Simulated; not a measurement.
# La2, PBE: a self-consistent calculation at fixed positions

Program: an electronic-structure code (development build), plane waves with its own PAW datasets. The cell is a known structure type with other elements put in, at an estimated volume. It was generated, and needn't be a real material.

## Input

Lengths are in Å, energies in eV and positions fractional. Keys for the starting density, mixing and convergence are left out.

```yaml
crystal:
  lattice:
    - [2.156702, 3.735516, 0.0]
    - [-2.156702, 3.735516, 0.0]
    - [0.0, 0.0, 7.066178]
  atoms:
    - { symbol: La, position: [0.33333, 0.33334, 0.25] }
    - { symbol: La, position: [0.66666, 0.66667, 0.75] }
kpoints:
  mp_grid: { grid: [5, 5, 3], shift: [0.0, 0.0, 0.0] }
magnetization:
  spin_polarized: false
scf:
  occupations: { method: cold, width: 0.1097 }
  lower_state_search: "off"
hamiltonian:
  pseudopotentials: { kind: paw }
  xc: pbe
basis:
  ecutwfc: 420
```

## Result

- Free energy: -12499.1660 eV per cell, -6249.5830 eV per atom (its zero depends on the PAW datasets)
- Energy extrapolated to zero smearing: -12499.1624 eV per cell
- Valence electrons: 22
- k-points at the start of the run: 10
- Spin: not polarised

Electrons near each atom are the smooth valence density's integral over a sphere (radii in Å: La 1.40). The spheres may overlap, only waves up to 11 Å⁻¹ are summed, and the values aren't ionic charges.

| Atom | Electrons |
|---|---|
| La 1 | 8.07 |
| La 2 | 8.07 |

Long-wave Fourier components of the smooth valence density, as its integral over the cell times exp(-iG·r), in electrons:

| h k l | d, Å | Re | Im |
|---|---|---|---|
| 0 1 0 | 3.736 | -5.36 | 0.00 |
| 1 0 0 | 3.736 | -5.36 | 0.00 |
| 1 1 0 | 3.736 | -5.36 | 0.00 |
| 0 0 2 | 3.533 | -9.96 | 0.00 |
| 0 1 1 | 3.302 | -7.84 | 0.00 |
| 0 1 -1 | 3.302 | 7.84 | 0.00 |
| 1 0 1 | 3.302 | -7.84 | 0.00 |
| 1 0 -1 | 3.302 | 7.84 | 0.00 |
| 1 1 1 | 3.302 | 7.84 | 0.00 |
| 1 1 -1 | 3.302 | -7.84 | 0.00 |
| 0 1 2 | 2.567 | 3.06 | 0.00 |
| 0 1 -2 | 2.567 | 3.06 | 0.00 |
| 1 0 2 | 2.567 | 3.06 | 0.00 |
| 1 0 -2 | 2.567 | 3.06 | 0.00 |

This state isn't known to be the ground state.
